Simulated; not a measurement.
# Ba2Zn2F8, r2SCAN: a self-consistent calculation at fixed positions

Program: an electronic-structure code (development build), plane waves with its own PAW datasets. The cell is strained, with displaced atoms. It was generated, and needn't be a real material.

## Input

Lengths are in Å, energies in eV and positions fractional. Keys for the starting density, mixing and convergence are left out.

```yaml
crystal:
  lattice:
    - [4.183413, -0.017804, -0.124249]
    - [2.122536, -6.934474, -0.18972]
    - [0.173027, -0.102614, -5.812877]
  atoms:
    - { symbol: Ba, position: [0.842626, 0.293177, 0.459436] }
    - { symbol: Ba, position: [0.138106, 0.720688, 0.962685] }
    - { symbol: Zn, position: [0.411174, 0.176289, 0.999807] }
    - { symbol: Zn, position: [0.575747, 0.838825, 0.490405] }
    - { symbol: F, position: [0.310834, 0.389131, 0.206673] }
    - { symbol: F, position: [0.693951, 0.601185, 0.696947] }
    - { symbol: F, position: [0.350716, 0.343528, 0.733551] }
    - { symbol: F, position: [0.661736, 0.66584, 0.248097] }
    - { symbol: F, position: [0.459775, 0.065825, 0.327871] }
    - { symbol: F, position: [0.535222, 0.944449, 0.813194] }
    - { symbol: F, position: [0.929287, 0.151425, 0.001343] }
    - { symbol: F, position: [0.071777, 0.854611, 0.525825] }
kpoints:
  mp_grid: { grid: [5, 3, 3], shift: [0.0, 0.0, 0.5] }
magnetization:
  spin_polarized: false
scf:
  occupations: { method: cold, width: 0.0502 }
  lower_state_search: "off"
hamiltonian:
  pseudopotentials: { kind: paw }
  xc: r2scan
basis:
  ecutwfc: 500
```

## Result

- Free energy: -25075.3886 eV per cell, -2089.6157 eV per atom (its zero depends on the PAW datasets)
- Energy extrapolated to zero smearing: -25075.3886 eV per cell
- Valence electrons: 100
- k-points at the start of the run: 23
- Spin: not polarised

Electrons near each atom are the smooth valence density's integral over a sphere (radii in Å: Ba 1.40, Zn 1.40, F 0.96). The spheres may overlap, only waves up to 11 Å⁻¹ are summed, and the values aren't ionic charges.

| Atom | Electrons |
|---|---|
| Ba 1 | 7.37 |
| Ba 2 | 7.34 |
| Zn 3 | 11.86 |
| Zn 4 | 12.11 |
| F 5 | 6.78 |
| F 6 | 6.77 |
| F 7 | 6.77 |
| F 8 | 6.77 |
| F 9 | 6.82 |
| F 10 | 6.78 |
| F 11 | 6.74 |
| F 12 | 6.75 |

Long-wave Fourier components of the smooth valence density, as its integral over the cell times exp(-iG·r), in electrons:

| h k l | d, Å | Re | Im |
|---|---|---|---|
| 0 1 0 | 6.922 | 9.85 | -1.02 |
| 0 0 1 | 5.802 | -1.45 | 0.42 |
| 0 1 1 | 4.527 | -4.34 | -15.6 |
| 0 1 -1 | 4.371 | 3.84 | -16.4 |
| 1 1 0 | 4.008 | -19.5 | 0.44 |
| 1 0 0 | 3.992 | -22.5 | -0.17 |
| 0 2 0 | 3.461 | -14.4 | 1.62 |
| 1 1 1 | 3.406 | -0.16 | 13.9 |
| 1 0 1 | 3.362 | 0.73 | -10.8 |
| 1 0 -1 | 3.220 | 2.61 | -12.0 |
| 1 1 -1 | 3.199 | 1.20 | 9.49 |
| 1 2 0 | 3.108 | 6.45 | -0.14 |
| 1 -1 0 | 3.086 | 7.44 | -1.62 |
| 0 2 1 | 3.020 | -8.55 | -20.1 |

This state isn't known to be the ground state.
